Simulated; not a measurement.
# Tl2Br2C4Si2N2, r2SCAN: a self-consistent calculation at fixed positions

Program: an electronic-structure code (development build), plane waves with its own PAW datasets. The cell is a stack of two films. It was generated, and needn't be a real material.

## Input

Lengths are in Å, energies in eV and positions fractional. Keys for the starting density, mixing and convergence are left out.

```yaml
crystal:
  lattice:
    - [3.77432, 0.107793, 0.02322]
    - [-0.107781, -4.149878, -0.034289]
    - [0.073608, 0.108705, 12.817567]
  atoms:
    - { symbol: Tl, position: [0.21957, 0.616889, 0.080963] }
    - { symbol: Tl, position: [0.227232, 0.641416, 0.409235] }
    - { symbol: Br, position: [0.711165, 0.126499, 0.243137] }
    - { symbol: Br, position: [0.742476, 0.150071, 0.574498] }
    - { symbol: C, position: [0.832409, 0.392209, 0.946639] }
    - { symbol: C, position: [0.868205, 0.90326, 0.792801] }
    - { symbol: Si, position: [0.364691, 0.361268, 0.801111] }
    - { symbol: Si, position: [0.373022, 0.872553, 0.944927] }
    - { symbol: "N", position: [0.645599, 0.142499, 0.872234] }
    - { symbol: "N", position: [0.103538, 0.614437, 0.875672] }
    - { symbol: C, position: [0.099702, 0.135842, 0.716208] }
    - { symbol: C, position: [0.637988, 0.633938, 0.718579] }
kpoints:
  mp_grid: { grid: [5, 4, 2], shift: [0.0, 0.0, 0.5] }
magnetization:
  spin_polarized: false
scf:
  occupations: { method: fermi_dirac }
  lower_state_search: "off"
hamiltonian:
  pseudopotentials: { kind: paw }
  xc: r2scan
total_charge: 2
basis:
  ecutwfc: 500
```

## Result

- Free energy: -31557.0389 eV per cell, -2629.7532 eV per atom (its zero depends on the PAW datasets)
- Energy extrapolated to zero smearing: -31556.9570 eV per cell
- Valence electrons: 72
- k-points at the start of the run: 20
- Spin: not polarised

Electrons near each atom are the smooth valence density's integral over a sphere (radii in Å: Tl 1.40, Br 1.40, C 1.06, Si 1.40, N 1.02). The spheres may overlap, only waves up to 11 Å⁻¹ are summed, and the values aren't ionic charges.

| Atom | Electrons |
|---|---|
| Tl 1 | 11.32 |
| Tl 2 | 11.02 |
| Br 3 | 5.86 |
| Br 4 | 5.78 |
| C 5 | 3.80 |
| C 6 | 3.86 |
| Si 7 | 5.49 |
| Si 8 | 4.84 |
| N 9 | 5.35 |
| N 10 | 5.25 |
| C 11 | 3.79 |
| C 12 | 3.56 |

Long-wave Fourier components of the smooth valence density, as its integral over the cell times exp(-iG·r), in electrons:

| h k l | d, Å | Re | Im |
|---|---|---|---|
| 0 0 1 | 12.816 | 9.25 | 7.77 |
| 0 0 2 | 6.408 | 1.01 | 9.17 |
| 0 0 3 | 4.272 | -2.88 | -7.61 |
| 0 1 0 | 4.145 | -7.24 | 5.65 |
| 0 1 -1 | 3.962 | -9.37 | -3.07 |
| 0 1 1 | 3.925 | 1.05 | 5.94 |
| 1 0 0 | 3.770 | 3.72 | -5.84 |
| 1 0 1 | 3.628 | -6.97 | -0.59 |
| 1 0 -1 | 3.606 | 9.47 | -2.69 |
| 0 1 -2 | 3.506 | -5.49 | 7.91 |
| 0 1 2 | 3.455 | -11.4 | 3.43 |
| 1 0 2 | 3.265 | 3.20 | -7.51 |
| 1 0 -2 | 3.234 | -0.46 | -9.43 |
| 0 0 4 | 3.204 | -6.90 | 0.11 |

This state isn't known to be the ground state.
